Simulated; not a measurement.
# Se4SnCdNd2, a composed functional: a self-consistent calculation at fixed positions

Program: an electronic-structure code (development build), plane waves with its own PAW datasets. The cell is a known structure type with other elements put in, at an estimated volume. It was generated, and needn't be a real material.

## Input

Lengths are in Å, energies in eV and positions fractional. Keys for the starting density, mixing and convergence are left out.

```yaml
crystal:
  lattice:
    - [0.0, 6.183364, 0.0]
    - [6.183364, 0.0, 0.0]
    - [3.091682, 3.091682, -6.043718]
  atoms:
    - { symbol: Se, position: [0.39975, 0.39975, 0.7247] }
    - { symbol: Se, position: [0.60025, 0.12445, 0.2753] }
    - { symbol: Se, position: [0.87555, 0.87555, 0.7247] }
    - { symbol: Se, position: [0.12445, 0.60025, 0.2753] }
    - { symbol: Sn, position: [0.5, 0.5, 0.0] }
    - { symbol: Cd, position: [0.0, 0.0, 0.0] }
    - { symbol: Nd, position: [0.75, 0.25, 0.5] }
    - { symbol: Nd, position: [0.25, 0.75, 0.5] }
kpoints:
  mp_grid: { grid: [3, 3, 3], shift: [0.0, 0.0, 0.0] }
magnetization:
  spin_polarized: false
scf:
  occupations: { method: fermi_dirac }
  lower_state_search: "off"
hamiltonian:
  pseudopotentials: { kind: paw }
  xc:
    exchange: { pbe: { weight: 1.0, kappa: 1.145, mu: 0.2252 } }
    correlation: pbe
basis:
  ecutwfc: 420
```

## Result

- Free energy: -50889.2247 eV per cell, -6361.1531 eV per atom (its zero depends on the PAW datasets)
- Energy extrapolated to zero smearing: -50888.6214 eV per cell
- Valence electrons: 126
- k-points at the start of the run: 6
- Spin: not polarised

Electrons near each atom are the smooth valence density's integral over a sphere (radii in Å: Se 1.40, Sn 1.40, Cd 1.40, Nd 1.40). The spheres may overlap, only waves up to 11 Å⁻¹ are summed, and the values aren't ionic charges.

| Atom | Electrons |
|---|---|
| Se 1 | 15.32 |
| Se 2 | 15.32 |
| Se 3 | 15.32 |
| Se 4 | 15.32 |
| Sn 5 | 12.27 |
| Cd 6 | 18.61 |
| Nd 7 | 11.89 |
| Nd 8 | 11.89 |

Long-wave Fourier components of the smooth valence density, as its integral over the cell times exp(-iG·r), in electrons:

| h k l | d, Å | Re | Im |
|---|---|---|---|
| 0 0 1 | 6.044 | -2.00 | 0.00 |
| 0 1 0 | 5.505 | 3.16 | 0.00 |
| 0 1 1 | 5.505 | 3.16 | 0.00 |
| 1 0 0 | 5.505 | 3.16 | 0.00 |
| 1 0 1 | 5.505 | 3.16 | 0.00 |
| 1 1 1 | 4.372 | 8.21 | 0.00 |
| 1 -1 0 | 4.372 | 8.21 | 0.00 |
| 1 1 0 | 3.542 | 39.8 | 47.4 |
| 1 1 2 | 3.542 | 39.8 | -47.4 |
| 1 -1 1 | 3.542 | 39.8 | 47.4 |
| 1 -1 -1 | 3.542 | 39.8 | -47.4 |
| 0 1 2 | 3.376 | 8.61 | 0.00 |
| 0 1 -1 | 3.376 | 8.61 | 0.00 |
| 1 0 2 | 3.376 | 8.61 | 0.00 |

This state isn't known to be the ground state.
